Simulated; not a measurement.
# CH4, PBE: a self-consistent calculation at fixed positions

Program: an electronic-structure code (development build), plane waves with its own PAW datasets. The system is an isolated atom, molecule or cluster in a periodic box.

## Input

Lengths are in Å, energies in eV and positions fractional. Keys for the starting density, mixing and convergence are left out.

```yaml
crystal:
  lattice:
    - [10.505496, 0.0, 0.0]
    - [0.0, 10.625581, 0.0]
    - [0.0, 0.0, 10.487154]
  atoms:
    - { symbol: C, position: [0.517304485, 0.501755813, 0.52817055] }
    - { symbol: H, position: [0.533682945, 0.487801464, 0.424618882] }
    - { symbol: H, position: [0.54974463, 0.419087096, 0.575381118] }
    - { symbol: H, position: [0.42387752, 0.524348981, 0.542106736] }
    - { symbol: H, position: [0.57612248, 0.580912904, 0.554803156] }
kpoints:
  mp_grid: { grid: [1, 1, 1], shift: [0.0, 0.0, 0.0] }
magnetization:
  spin_polarized: false
scf:
  occupations: { method: gaussian, width: 0.1739 }
  lower_state_search: "off"
hamiltonian:
  pseudopotentials: { kind: paw }
  xc: pbe
basis:
  ecutwfc: 420
```

## Result

- Free energy: -315.5621 eV per cell, -63.1124 eV per atom (its zero depends on the PAW datasets)
- Energy extrapolated to zero smearing: -315.5621 eV per cell
- Valence electrons: 8
- k-points at the start of the run: 1
- Spin: not polarised

Electrons near each atom are the smooth valence density's integral over a sphere (radii in Å: C 1.06, H 0.66). The spheres may overlap, only waves up to 11 Å⁻¹ are summed, and the values aren't ionic charges.

| Atom | Electrons |
|---|---|
| C 1 | 4.70 |
| H 2 | 0.85 |
| H 3 | 0.90 |
| H 4 | 0.96 |
| H 5 | 0.88 |

Long-wave Fourier components of the smooth valence density, as its integral over the cell times exp(-iG·r), in electrons:

| h k l | d, Å | Re | Im |
|---|---|---|---|
| 0 1 0 | 10.626 | -7.45 | 0.11 |
| 1 0 0 | 10.505 | -7.39 | 0.91 |
| 0 0 1 | 10.487 | -7.33 | 1.25 |
| 1 1 0 | 7.471 | 6.89 | -0.87 |
| 1 -1 0 | 7.471 | 6.89 | -0.73 |
| 0 1 1 | 7.464 | 6.81 | -1.25 |
| 0 1 -1 | 7.464 | 6.86 | 0.99 |
| 1 0 1 | 7.422 | 6.64 | -1.94 |
| 1 0 -1 | 7.422 | 6.92 | 0.32 |
| 1 1 1 | 6.085 | -6.20 | 1.81 |
| 1 1 -1 | 6.085 | -6.45 | -0.21 |
| 1 -1 1 | 6.085 | -6.24 | 1.63 |
| 1 -1 -1 | 6.085 | -6.43 | -0.39 |
| 0 2 0 | 5.313 | 6.02 | -0.20 |

This state isn't known to be the ground state.
